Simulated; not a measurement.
# Cs2FeF6Na, a composed functional: a self-consistent calculation at fixed positions

Program: an electronic-structure code (development build), plane waves with its own PAW datasets. The cell is strained, with displaced atoms. It was generated, and needn't be a real material.

## Input

Lengths are in Å, energies in eV and positions fractional. Keys for the starting density, mixing and convergence are left out.

```yaml
crystal:
  lattice:
    - [-0.004207, 4.445319, 4.354242]
    - [4.307131, 0.028811, 4.321224]
    - [4.289434, 4.394603, 0.046508]
  atoms:
    - { symbol: Cs, position: [0.238835, 0.258475, 0.258059] }
    - { symbol: Cs, position: [0.739531, 0.738492, 0.768089] }
    - { symbol: Fe, position: [0.000708, 0.994274, 0.016925] }
    - { symbol: F, position: [0.784222, 0.216262, 0.24043] }
    - { symbol: F, position: [0.214214, 0.783802, 0.215446] }
    - { symbol: F, position: [0.230821, 0.769077, 0.760333] }
    - { symbol: F, position: [0.777472, 0.193433, 0.797664] }
    - { symbol: F, position: [0.201634, 0.22715, 0.764312] }
    - { symbol: F, position: [0.777189, 0.770198, 0.218976] }
    - { symbol: Na, position: [0.514348, 0.495486, 0.476934] }
kpoints:
  mp_grid: { grid: [4, 4, 4], shift: [0.5, 0.0, 0.0] }
magnetization:
  spin_polarized: false
scf:
  occupations: { method: fermi_dirac, width: 0.1077 }
  lower_state_search: "off"
hamiltonian:
  pseudopotentials: { kind: paw }
  xc: { exchange: { b88: 0.81, rpw86: 0.19 }, correlation: lyp }
basis:
  ecutwfc: 420
```

## Result

- Free energy: -22253.0063 eV per cell, -2225.3006 eV per atom (its zero depends on the PAW datasets)
- Energy extrapolated to zero smearing: -22252.8631 eV per cell
- Valence electrons: 85
- k-points at the start of the run: 32
- Spin: not polarised

Electrons near each atom are the smooth valence density's integral over a sphere (radii in Å: Cs 1.40, Fe 1.40, F 0.96, Na 1.40). The spheres may overlap, only waves up to 11 Å⁻¹ are summed, and the values aren't ionic charges.

| Atom | Electrons |
|---|---|
| Cs 1 | 6.72 |
| Cs 2 | 6.72 |
| Fe 3 | 16.45 |
| F 4 | 6.71 |
| F 5 | 6.73 |
| F 6 | 6.67 |
| F 7 | 6.69 |
| F 8 | 6.71 |
| F 9 | 6.70 |
| Na 10 | 8.29 |

Long-wave Fourier components of the smooth valence density, as the integral over the cell of the density times exp(-iG·r), in electrons:

| h k l | d, Å | Re | Im |
|---|---|---|---|
| 1 0 0 | 5.044 | 13.8 | 0.82 |
| 1 1 1 | 5.038 | 12.2 | -1.07 |
| 0 1 0 | 4.994 | 12.7 | 0.65 |
| 0 0 1 | 4.967 | 12.3 | -2.57 |
| 1 0 1 | 4.405 | 23.9 | 0.15 |
| 1 1 0 | 4.314 | 23.8 | -0.51 |
| 0 1 1 | 4.300 | 23.1 | 1.70 |
| 2 1 1 | 3.111 | 15.4 | -3.91 |
| 1 -1 0 | 3.085 | 15.0 | 1.20 |
| 1 1 2 | 3.069 | 13.7 | 0.82 |
| 0 1 -1 | 3.054 | 14.9 | 1.32 |
| 1 2 1 | 3.050 | 13.9 | -0.13 |
| 1 0 -1 | 3.041 | 13.7 | 1.60 |
| 2 0 1 | 2.662 | 3.68 | -0.71 |

This state isn't known to be the ground state. Spin polarisation was switched off, and a magnetic state may lie much lower.
